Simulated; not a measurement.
# Cu2, PBE: a self-consistent calculation at fixed positions

Program: an electronic-structure code (development build), plane waves with its own PAW datasets. The system is an isolated atom, molecule or cluster in a periodic box.

## Input

Lengths are in Å, energies in eV and positions fractional. Keys for the starting density, mixing and convergence are left out.

```yaml
crystal:
  lattice:
    - [7.010527, 0.0, 0.0]
    - [0.0, 6.45682, 0.0]
    - [0.0, 0.0, 8.55101]
  atoms:
    - { symbol: Cu, position: [0.803495, 0.356371, 0.716758] }
    - { symbol: Cu, position: [0.049014, 0.288269, 0.473277] }
kpoints:
  mp_grid: { grid: [1, 1, 1], shift: [0.0, 0.0, 0.0] }
magnetization:
  spin_polarized: false
scf:
  occupations: { method: fermi_dirac }
  lower_state_search: "off"
hamiltonian:
  pseudopotentials: { kind: paw }
  xc: pbe
basis:
  ecutwfc: 420
```

## Result

- Free energy: -13245.2284 eV per cell, -6622.6142 eV per atom (its zero depends on the PAW datasets)
- Energy extrapolated to zero smearing: -13245.2259 eV per cell
- Valence electrons: 38
- k-points at the start of the run: 1
- Spin: not polarised

Electrons near each atom are the smooth valence density's integral over a sphere (radii in Å: Cu 1.40). The spheres may overlap, only waves up to 11 Å⁻¹ are summed, and the values aren't ionic charges.

| Atom | Electrons |
|---|---|
| Cu 1 | 17.93 |
| Cu 2 | 17.93 |

Long-wave Fourier components of the smooth valence density, as its integral over the cell times exp(-iG·r), in electrons:

| h k l | d, Å | Re | Im |
|---|---|---|---|
| 0 0 1 | 8.551 | -21.9 | 14.9 |
| 1 0 0 | 7.011 | 23.1 | 11.5 |
| 0 1 0 | 6.457 | -15.2 | -31.1 |
| 1 0 1 | 5.421 | -34.2 | 4.60 |
| 1 0 -1 | 5.421 | -0.75 | -1.33 |
| 0 1 1 | 5.153 | 16.7 | 9.56 |
| 0 1 -1 | 5.153 | -4.15 | 28.9 |
| 1 1 0 | 4.749 | 0.26 | -28.6 |
| 1 -1 0 | 4.749 | -14.9 | 11.4 |
| 0 0 2 | 4.276 | 0.59 | -1.50 |
| 1 1 1 | 4.152 | 17.7 | 26.5 |
| 1 1 -1 | 4.152 | -4.68 | 6.75 |
| 1 -1 1 | 4.152 | 10.0 | -30.2 |
| 1 -1 -1 | 4.152 | -5.55 | 0.31 |

This state isn't known to be the ground state.
